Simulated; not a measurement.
# Cd4Sb4Ca2, r2SCAN: a self-consistent calculation at fixed positions

Program: an electronic-structure code (development build), plane waves with its own PAW datasets. The cell is strained, with displaced atoms. It was generated, and needn't be a real material.

## Input

Lengths are in Å, energies in eV and positions fractional. Keys for the starting density, mixing and convergence are left out.

```yaml
crystal:
  lattice:
    - [6.429315, 4.112842, -0.277326]
    - [-2.117078, 4.067761, -0.016868]
    - [-0.212809, -0.154693, 7.643562]
  atoms:
    - { symbol: Cd, position: [0.162434, 0.466651, 0.635506] }
    - { symbol: Cd, position: [0.65493, 0.00119, 0.620591] }
    - { symbol: Cd, position: [0.315064, 0.995703, 0.37143] }
    - { symbol: Cd, position: [0.838192, 0.52636, 0.367997] }
    - { symbol: Sb, position: [0.166236, 0.501418, 0.236387] }
    - { symbol: Sb, position: [0.687924, 0.010186, 0.24238] }
    - { symbol: Sb, position: [0.344894, 0.994806, 0.759948] }
    - { symbol: Sb, position: [0.843597, 0.506222, 0.74413] }
    - { symbol: Ca, position: [0.982742, 0.020574, 0.007025] }
    - { symbol: Ca, position: [0.501418, 0.502191, 0.001454] }
kpoints:
  mp_grid: { grid: [3, 4, 3], shift: [0.0, 0.0, 0.5] }
magnetization:
  spin_polarized: false
scf:
  occupations: { method: methfessel_paxton, width: 0.0394 }
  lower_state_search: "off"
hamiltonian:
  pseudopotentials: { kind: paw }
  xc: r2scan
basis:
  ecutwfc: 500
```

## Result

- Free energy: -62716.9545 eV per cell, -6271.6954 eV per atom (its zero depends on the PAW datasets)
- Energy extrapolated to zero smearing: -62716.9545 eV per cell
- Valence electrons: 160
- k-points at the start of the run: 19
- Spin: not polarised

Electrons near each atom are the smooth valence density's integral over a sphere (radii in Å: Cd 1.40, Sb 1.40, Ca 1.40). The spheres may overlap, only waves up to 11 Å⁻¹ are summed, and the values aren't ionic charges.

| Atom | Electrons |
|---|---|
| Cd 1 | 18.86 |
| Cd 2 | 18.83 |
| Cd 3 | 18.78 |
| Cd 4 | 18.89 |
| Sb 5 | 13.34 |
| Sb 6 | 13.36 |
| Sb 7 | 13.35 |
| Sb 8 | 13.35 |
| Ca 9 | 8.43 |
| Ca 10 | 8.40 |

Long-wave Fourier components of the smooth valence density, as its integral over the cell times exp(-iG·r), in electrons:

| h k l | d, Å | Re | Im |
|---|---|---|---|
| 0 0 1 | 7.629 | -31.4 | -0.83 |
| 1 0 0 | 7.588 | 3.18 | 0.21 |
| 1 0 -1 | 5.579 | -2.13 | 3.41 |
| 1 0 1 | 5.201 | 0.67 | -3.56 |
| 0 1 0 | 4.567 | 0.53 | -1.06 |
| 1 1 0 | 4.076 | -43.8 | -0.42 |
| 0 1 -1 | 3.923 | -4.34 | 0.35 |
| 0 1 1 | 3.914 | 2.25 | -1.56 |
| 0 0 2 | 3.814 | -32.3 | -2.94 |
| 2 0 0 | 3.794 | -37.6 | 1.30 |
| 1 -1 0 | 3.768 | -34.9 | 1.62 |
| 1 1 -1 | 3.656 | 34.9 | 7.49 |
| 1 1 1 | 3.537 | 35.3 | -3.86 |
| 1 0 -2 | 3.508 | -4.97 | 1.31 |

This state isn't known to be the ground state.
